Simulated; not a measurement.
# PtNiF6, PBE +U: a self-consistent calculation at fixed positions

Program: an electronic-structure code (development build), plane waves with its own PAW datasets. The cell is a known structure type with other elements put in, then strained and with its atoms displaced. It was generated, and needn't be a real material.

## Input

Lengths are in Å, energies in eV and positions fractional. Keys for the starting density, mixing and convergence are left out.

```yaml
crystal:
  lattice:
    - [5.042336, -0.008502, -0.016693]
    - [-2.528532, 4.340104, -0.02156]
    - [-0.01046, -2.922359, 4.637136]
  atoms:
    - { symbol: Pt, position: [0.002102, 0.005129, 0.997174] }
    - { symbol: Ni, position: [0.518665, 0.012027, 0.490378] }
    - { symbol: F, position: [0.253958, 0.899486, 0.753038] }
    - { symbol: F, position: [0.889759, 0.142442, 0.772285] }
    - { symbol: F, position: [0.637046, 0.504084, 0.743135] }
    - { symbol: F, position: [0.761999, 0.13276, 0.251159] }
    - { symbol: F, position: [0.116347, 0.906087, 0.24384] }
    - { symbol: F, position: [0.359418, 0.484831, 0.233747] }
kpoints:
  mp_grid: { grid: [4, 5, 4], shift: [0.0, 0.0, 0.5] }
magnetization:
  spin_polarized: true
scf:
  occupations: { method: fermi_dirac }
hamiltonian:
  pseudopotentials: { kind: paw }
  xc: pbe
  hubbard:
    projectors: all-electron-ortho-atomic
    sites: [{ species: Ni, l: d, u_eff: 1.03 }]
basis:
  ecutwfc: 420
```

## Result

- Free energy: -23207.3214 eV per cell, -2900.9152 eV per atom (its zero depends on the PAW datasets)
- Energy extrapolated to zero smearing: -23207.3212 eV per cell
- Valence electrons: 78
- k-points at the start of the run: 40
- Spin: collinear
- Total spin moment of the cell: about 2.0 μB

Electrons near each atom are the smooth valence density's integral over a sphere (radii in Å: Pt 1.40, Ni 1.38, F 0.96). The spheres may overlap, only waves up to 11 Å⁻¹ are summed, and the values aren't ionic charges. The spin moments are the program's own, from other spheres that don't overlap.

| Atom | Electrons | Spin moment, μB |
|---|---|---|
| Pt 1 | 18.08 | 0.04 |
| Ni 2 | 17.62 | 1.61 |
| F 3 | 6.73 | 0.03 |
| F 4 | 6.78 | 0.04 |
| F 5 | 6.76 | 0.04 |
| F 6 | 6.75 | 0.04 |
| F 7 | 6.80 | 0.04 |
| F 8 | 6.79 | 0.03 |

Eigenvalues of the Hubbard occupation matrices (spin up; spin down):

- Ni 2 3d: 0.98 0.98 1.00 1.00 1.00; 0.15 0.16 0.99 0.99 1.00

Long-wave Fourier components of the smooth valence density, as its integral over the cell times exp(-iG·r), in electrons:

| h k l | d, Å | Re | Im |
|---|---|---|---|
| 0 0 1 | 4.617 | 0.05 | -0.69 |
| 1 -1 0 | 4.162 | 0.08 | 0.45 |
| 0 1 -1 | 4.154 | -0.51 | 1.40 |
| 1 0 0 | 4.137 | -0.02 | 1.31 |
| 1 0 -1 | 3.706 | 32.1 | -2.78 |
| 1 -1 1 | 3.695 | 33.0 | 0.54 |
| 0 1 0 | 3.652 | 32.1 | -4.12 |
| 0 1 -2 | 2.724 | 16.1 | -3.29 |
| 1 -1 -1 | 2.711 | 17.3 | 0.76 |
| 1 0 1 | 2.693 | 18.5 | -1.58 |
| 2 -1 0 | 2.521 | 9.10 | -2.55 |
| 1 -2 1 | 2.511 | 7.22 | -0.12 |
| 1 1 -1 | 2.504 | 6.65 | -2.53 |
| 1 0 -2 | 2.350 | -3.10 | 1.08 |

This state isn't known to be the ground state.
